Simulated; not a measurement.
# Sr2N, PBE: a self-consistent calculation at fixed positions

Program: an electronic-structure code (development build), plane waves with its own PAW datasets. The cell matches entry 1535927 of the Crystallography Open Database, at 1.026 times its volume per atom.

## Input

Lengths are in Å, energies in eV and positions fractional. Keys for the starting density, mixing and convergence are left out.

```yaml
crystal:
  lattice:
    - [1.897507, 3.286577, 0.0]
    - [-1.897507, 3.286577, 0.0]
    - [-1.897507, 1.095522, 6.586621]
  atoms:
    - { symbol: Sr, position: [0.2639, 0.4722, 0.7917] }
    - { symbol: Sr, position: [0.7361, 0.5278, 0.2083] }
    - { symbol: "N", position: [0.0, 0.0, 0.0] }
kpoints:
  mp_grid: { grid: [6, 6, 3], shift: [0.0, 0.0, 0.5] }
magnetization:
  spin_polarized: false
scf:
  occupations: { method: fermi_dirac }
  lower_state_search: "off"
hamiltonian:
  pseudopotentials: { kind: paw }
  xc: pbe
basis:
  ecutwfc: 420
```

## Result

- Free energy: -7474.0312 eV per cell, -2491.3437 eV per atom (its zero depends on the PAW datasets)
- Energy extrapolated to zero smearing: -7474.0161 eV per cell
- Valence electrons: 25
- k-points at the start of the run: 34
- Spin: not polarised

Electrons near each atom are the smooth valence density's integral over a sphere (radii in Å: Sr 1.40, N 1.02). The spheres may overlap, only waves up to 11 Å⁻¹ are summed, and the values aren't ionic charges.

| Atom | Electrons |
|---|---|
| Sr 1 | 8.14 |
| Sr 2 | 8.14 |
| N 3 | 4.71 |

Long-wave Fourier components of the smooth valence density, as its integral over the cell times exp(-iG·r), in electrons:

| h k l | d, Å | Re | Im |
|---|---|---|---|
| 0 0 1 | 6.587 | 9.13 | 0.00 |
| 0 0 2 | 3.293 | -4.97 | 0.00 |
| 1 1 0 | 3.242 | 2.98 | 0.00 |
| 0 1 1 | 3.242 | 2.98 | 0.00 |
| 1 0 0 | 3.242 | 2.98 | 0.00 |
| 1 1 1 | 3.119 | -5.93 | 0.00 |
| 0 1 0 | 3.119 | -5.93 | 0.00 |
| 1 0 -1 | 3.119 | -5.93 | 0.00 |
| 0 1 2 | 2.736 | 11.1 | 0.00 |
| 1 0 1 | 2.736 | 11.1 | 0.00 |
| 1 1 -1 | 2.736 | 11.1 | 0.00 |
| 0 1 -1 | 2.527 | -0.23 | 0.00 |
| 1 0 -2 | 2.527 | -0.23 | 0.00 |
| 1 1 2 | 2.527 | -0.23 | 0.00 |

This state isn't known to be the ground state.
